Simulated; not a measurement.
# Na2Cd2As2, PBE: a self-consistent calculation at fixed positions

Program: an electronic-structure code (development build), plane waves with its own PAW datasets. The cell is a known structure type with other elements put in, at an estimated volume. It was generated, and needn't be a real material.

## Input

Lengths are in Å, energies in eV and positions fractional. Keys for the starting density, mixing and convergence are left out.

```yaml
crystal:
  lattice:
    - [4.199409, 0.0, 0.0]
    - [-2.099704, 3.636798, 0.0]
    - [0.0, 0.0, 9.836731]
  atoms:
    - { symbol: Na, position: [0.0, 0.0, 0.0] }
    - { symbol: Na, position: [0.0, 0.0, 0.5] }
    - { symbol: Cd, position: [0.3333, 0.6667, 0.75] }
    - { symbol: Cd, position: [0.6666, 0.3333, 0.25] }
    - { symbol: As, position: [0.3333, 0.6667, 0.25] }
    - { symbol: As, position: [0.6666, 0.3333, 0.75] }
kpoints:
  mp_grid: { grid: [5, 5, 2], shift: [0.0, 0.0, 0.5] }
magnetization:
  spin_polarized: false
scf:
  occupations: { method: fermi_dirac }
  lower_state_search: "off"
hamiltonian:
  pseudopotentials: { kind: paw }
  xc: pbe
basis:
  ecutwfc: 420
```

## Result

- Free energy: -29194.8896 eV per cell, -4865.8149 eV per atom (its zero depends on the PAW datasets)
- Energy extrapolated to zero smearing: -29194.8796 eV per cell
- Valence electrons: 88
- k-points at the start of the run: 9
- Spin: not polarised

Electrons near each atom are the smooth valence density's integral over a sphere (radii in Å: Na 1.40, Cd 1.40, As 1.40). The spheres may overlap, only waves up to 11 Å⁻¹ are summed, and the values aren't ionic charges.

| Atom | Electrons |
|---|---|
| Na 1 | 8.16 |
| Na 2 | 8.16 |
| Cd 3 | 19.06 |
| Cd 4 | 19.06 |
| As 5 | 14.33 |
| As 6 | 14.33 |

Long-wave Fourier components of the smooth valence density, as the integral over the cell of the density times exp(-iG·r), in electrons:

| h k l | d, Å | Re | Im |
|---|---|---|---|
| 0 0 2 | 4.918 | -44.1 | 0.00 |
| 0 1 0 | 3.637 | -12.2 | 0.00 |
| 1 0 0 | 3.637 | -12.2 | -0.01 |
| 1 -1 0 | 3.637 | -12.2 | -0.01 |
| 0 1 1 | 3.411 | -6.19 | 0.00 |
| 0 1 -1 | 3.411 | 6.19 | 0.00 |
| 1 0 1 | 3.411 | 6.19 | 0.00 |
| 1 0 -1 | 3.411 | -6.19 | 0.00 |
| 1 -1 1 | 3.411 | -6.19 | 0.00 |
| 1 -1 -1 | 3.411 | 6.19 | 0.00 |
| 0 1 2 | 2.924 | 36.2 | 0.00 |
| 0 1 -2 | 2.924 | 36.2 | 0.00 |
| 1 0 2 | 2.924 | 36.2 | 0.01 |
| 1 0 -2 | 2.924 | 36.2 | 0.01 |

This state isn't known to be the ground state.
